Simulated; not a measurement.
# LiBiF6H, PBE: a self-consistent calculation at fixed positions

Program: an electronic-structure code (development build), plane waves with its own PAW datasets. The cell is a crystal's, with a point defect. It was generated, and needn't be a real material.

## Input

Lengths are in Å, energies in eV and positions fractional. Keys for the starting density, mixing and convergence are left out.

```yaml
crystal:
  lattice:
    - [5.244375, -0.036787, -0.029322]
    - [-2.654046, 4.410809, 0.086346]
    - [-0.005153, -2.853769, 4.528377]
  atoms:
    - { symbol: Li, position: [0.517281, 0.002323, 0.487266] }
    - { symbol: Bi, position: [0.984087, 0.994055, 0.003112] }
    - { symbol: F, position: [0.383161, 0.216507, 0.219982] }
    - { symbol: F, position: [0.026978, 0.435466, 0.233854] }
    - { symbol: F, position: [0.812717, 0.837622, 0.236435] }
    - { symbol: F, position: [0.592011, 0.788455, 0.760454] }
    - { symbol: F, position: [0.994919, 0.603415, 0.771106] }
    - { symbol: F, position: [0.182171, 0.153603, 0.745073] }
    - { symbol: H, position: [0.734188, 0.6378, 0.456576] }
kpoints:
  mp_grid: { grid: [4, 5, 4], shift: [0.5, 0.0, 0.0] }
magnetization:
  spin_polarized: false
scf:
  occupations: { method: fermi_dirac }
  lower_state_search: "off"
hamiltonian:
  pseudopotentials: { kind: paw }
  xc: pbe
basis:
  ecutwfc: 420
```

## Result

- Free energy: -17461.3063 eV per cell, -1940.1451 eV per atom (its zero depends on the PAW datasets)
- Energy extrapolated to zero smearing: -17461.2786 eV per cell
- Valence electrons: 61
- k-points at the start of the run: 40
- Spin: not polarised

Electrons near each atom are the smooth valence density's integral over a sphere (radii in Å: Li 1.40, Bi 1.40, F 0.96, H 0.66). The spheres may overlap, only waves up to 11 Å⁻¹ are summed, and the values aren't ionic charges.

| Atom | Electrons |
|---|---|
| Li 1 | 2.34 |
| Bi 2 | 14.63 |
| F 3 | 6.82 |
| F 4 | 6.76 |
| F 5 | 6.87 |
| F 6 | 6.78 |
| F 7 | 6.80 |
| F 8 | 6.76 |
| H 9 | 0.44 |

Long-wave Fourier components of the smooth valence density, as the integral over the cell of the density times exp(-iG·r), in electrons:

| h k l | d, Å | Re | Im |
|---|---|---|---|
| 0 0 1 | 4.574 | 11.3 | -0.39 |
| 1 -1 0 | 4.336 | 16.2 | 0.24 |
| 1 0 0 | 4.263 | 15.7 | 0.33 |
| 0 1 -1 | 4.143 | 15.3 | -1.09 |
| 0 1 0 | 3.754 | 9.80 | 2.19 |
| 1 0 -1 | 3.736 | 8.84 | 0.51 |
| 1 -1 1 | 3.736 | 8.83 | -0.59 |
| 1 -1 -1 | 2.770 | 9.90 | 0.57 |
| 1 0 1 | 2.732 | 11.4 | -0.24 |
| 0 1 -2 | 2.662 | 12.4 | 0.32 |
| 2 -1 0 | 2.622 | -5.41 | -0.25 |
| 1 -2 1 | 2.571 | -3.80 | -0.72 |
| 1 1 -1 | 2.541 | -4.20 | 0.51 |
| 0 1 1 | 2.362 | -1.85 | 0.82 |

This state isn't known to be the ground state.
